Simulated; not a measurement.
# As2Li2O6, LDA with spin-orbit coupling: a self-consistent calculation at fixed positions

Program: an electronic-structure code (development build), plane waves with its own PAW datasets. The cell matches entry 1529820 of the Crystallography Open Database, at 0.997 times its volume per atom.

## Input

Lengths are in Å, energies in eV and positions fractional. Keys for the starting density, mixing and convergence are left out.

```yaml
crystal:
  lattice:
    - [2.401558, 4.15962, 0.0]
    - [-2.401558, 4.15962, 0.0]
    - [0.0, -2.77308, 4.731858]
  atoms:
    - { symbol: As, position: [0.3386, 0.3386, 0.0158] }
    - { symbol: As, position: [0.6614, 0.6614, 0.9842] }
    - { symbol: Li, position: [0.139, 0.139, 0.417] }
    - { symbol: Li, position: [0.861, 0.861, 0.583] }
    - { symbol: O, position: [0.2987, 0.5477, 0.7821] }
    - { symbol: O, position: [0.9357, 0.2987, 0.7821] }
    - { symbol: O, position: [0.5477, 0.9357, 0.7821] }
    - { symbol: O, position: [0.7013, 0.4523, 0.2179] }
    - { symbol: O, position: [0.0643, 0.7013, 0.2179] }
    - { symbol: O, position: [0.4523, 0.0643, 0.2179] }
kpoints:
  mp_grid: { grid: [5, 5, 4], shift: [0.0, 0.0, 0.0] }
magnetization:
  noncollinear: true
  spin_orbit: true
scf:
  occupations: { method: fermi_dirac, width: 0.0581 }
hamiltonian:
  pseudopotentials: { kind: paw_fr }
  xc: lda
basis:
  ecutwfc: 420
```

## Result

- Free energy: -13283.9288 eV per cell, -1328.3929 eV per atom (its zero depends on the PAW datasets)
- Energy extrapolated to zero smearing: -13283.9288 eV per cell
- Valence electrons: 72
- k-points at the start of the run: 51
- Spin: spinor wavefunctions, with every site's spin moment under 0.01 μB

Electrons near each atom are the smooth valence density's integral over a sphere (radii in Å: As 1.40, Li 1.40, O 0.95). The spheres may overlap, only waves up to 11 Å⁻¹ are summed, and the values aren't ionic charges.

| Atom | Electrons |
|---|---|
| As 1 | 16.40 |
| As 2 | 16.40 |
| Li 3 | 3.23 |
| Li 4 | 3.23 |
| O 5 | 5.79 |
| O 6 | 5.79 |
| O 7 | 5.79 |
| O 8 | 5.79 |
| O 9 | 5.79 |
| O 10 | 5.79 |

Long-wave Fourier components of the smooth valence density, as the integral over the cell of the density times exp(-iG·r), in electrons:

| h k l | d, Å | Re | Im |
|---|---|---|---|
| 0 0 1 | 4.732 | 26.6 | 0.00 |
| 1 1 -1 | 3.992 | -12.7 | 0.00 |
| 0 1 0 | 3.992 | -12.7 | 0.00 |
| 1 0 0 | 3.992 | -12.7 | 0.00 |
| 1 1 0 | 3.589 | -13.4 | 0.00 |
| 0 1 -1 | 3.589 | -13.4 | 0.00 |
| 1 0 -1 | 3.589 | -13.4 | 0.00 |
| 0 1 1 | 2.700 | -12.8 | 0.00 |
| 1 0 1 | 2.700 | -12.8 | 0.00 |
| 1 1 -2 | 2.700 | -12.8 | 0.00 |
| 1 2 -1 | 2.402 | 9.53 | 0.00 |
| 2 1 -1 | 2.402 | 9.53 | 0.00 |
| 1 -1 0 | 2.402 | 9.53 | 0.00 |
| 0 0 2 | 2.366 | -2.26 | 0.00 |

This state isn't known to be the ground state.
